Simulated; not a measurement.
# F6Cs2MnK, a composed functional: a self-consistent calculation at fixed positions

Program: an electronic-structure code (development build), plane waves with its own PAW datasets. The cell is strained, with displaced atoms. It was generated, and needn't be a real material.

## Input

Lengths are in Å, energies in eV and positions fractional. Keys for the starting density, mixing and convergence are left out.

```yaml
crystal:
  lattice:
    - [0.051169, 6.187313, -0.037068]
    - [6.122969, 0.051169, -0.024281]
    - [3.104868, 3.146413, -4.534499]
  atoms:
    - { symbol: F, position: [0.215558, 0.215665, 0.548174] }
    - { symbol: F, position: [0.777102, 0.775556, 0.440109] }
    - { symbol: F, position: [0.227547, 0.220906, 0.978144] }
    - { symbol: F, position: [0.212713, 0.787148, 0.99245] }
    - { symbol: F, position: [0.811326, 0.798756, 0.979922] }
    - { symbol: F, position: [0.802221, 0.2302, 0.980165] }
    - { symbol: Cs, position: [0.253975, 0.760653, 0.501129] }
    - { symbol: Cs, position: [0.736725, 0.255039, 0.510516] }
    - { symbol: Mn, position: [0.00644, 0.994014, 0.995791] }
    - { symbol: K, position: [0.509299, 0.511949, 0.991976] }
kpoints:
  mp_grid: { grid: [4, 4, 4], shift: [0.0, 0.0, 0.0] }
magnetization:
  spin_polarized: false
scf:
  occupations: { method: fermi_dirac }
  lower_state_search: "off"
hamiltonian:
  pseudopotentials: { kind: paw }
  xc:
    exchange: { pbe: { weight: 1.0, kappa: 1.06, mu: 0.2621 } }
    correlation: pbesol
basis:
  ecutwfc: 420
```

## Result

- Free energy: -21828.8570 eV per cell, -2182.8857 eV per atom (its zero depends on the PAW datasets)
- Energy extrapolated to zero smearing: -21828.6706 eV per cell
- Valence electrons: 84
- k-points at the start of the run: 36
- Spin: not polarised

Electrons near each atom are the smooth valence density's integral over a sphere (radii in Å: F 0.96, Cs 1.40, Mn 1.40, K 1.40). The spheres may overlap, only waves up to 11 Å⁻¹ are summed, and the values aren't ionic charges.

| Atom | Electrons |
|---|---|
| F 1 | 6.71 |
| F 2 | 6.71 |
| F 3 | 6.73 |
| F 4 | 6.77 |
| F 5 | 6.77 |
| F 6 | 6.73 |
| Cs 7 | 6.73 |
| Cs 8 | 6.73 |
| Mn 9 | 15.84 |
| K 10 | 7.94 |

Long-wave Fourier components of the smooth valence density, as its integral over the cell times exp(-iG·r), in electrons:

| h k l | d, Å | Re | Im |
|---|---|---|---|
| 1 0 1 | 5.128 | 14.5 | 0.16 |
| 0 1 1 | 5.082 | 13.8 | 1.36 |
| 1 0 0 | 5.071 | 14.6 | -0.65 |
| 0 1 0 | 5.045 | 13.8 | 0.67 |
| 0 0 1 | 4.503 | 21.5 | 3.37 |
| 1 1 1 | 4.388 | 22.6 | 1.81 |
| 1 -1 0 | 4.316 | 22.4 | -2.53 |
| 1 1 2 | 3.165 | 13.2 | -1.60 |
| 1 1 0 | 3.121 | 13.1 | -0.73 |
| 1 -1 1 | 3.120 | 12.5 | -0.42 |
| 1 -1 -1 | 3.112 | 12.6 | -1.46 |
| 2 0 1 | 3.093 | 13.8 | 1.32 |
| 0 2 1 | 3.061 | 12.7 | 0.88 |
| 1 0 2 | 2.714 | 5.10 | 0.11 |

This state isn't known to be the ground state.
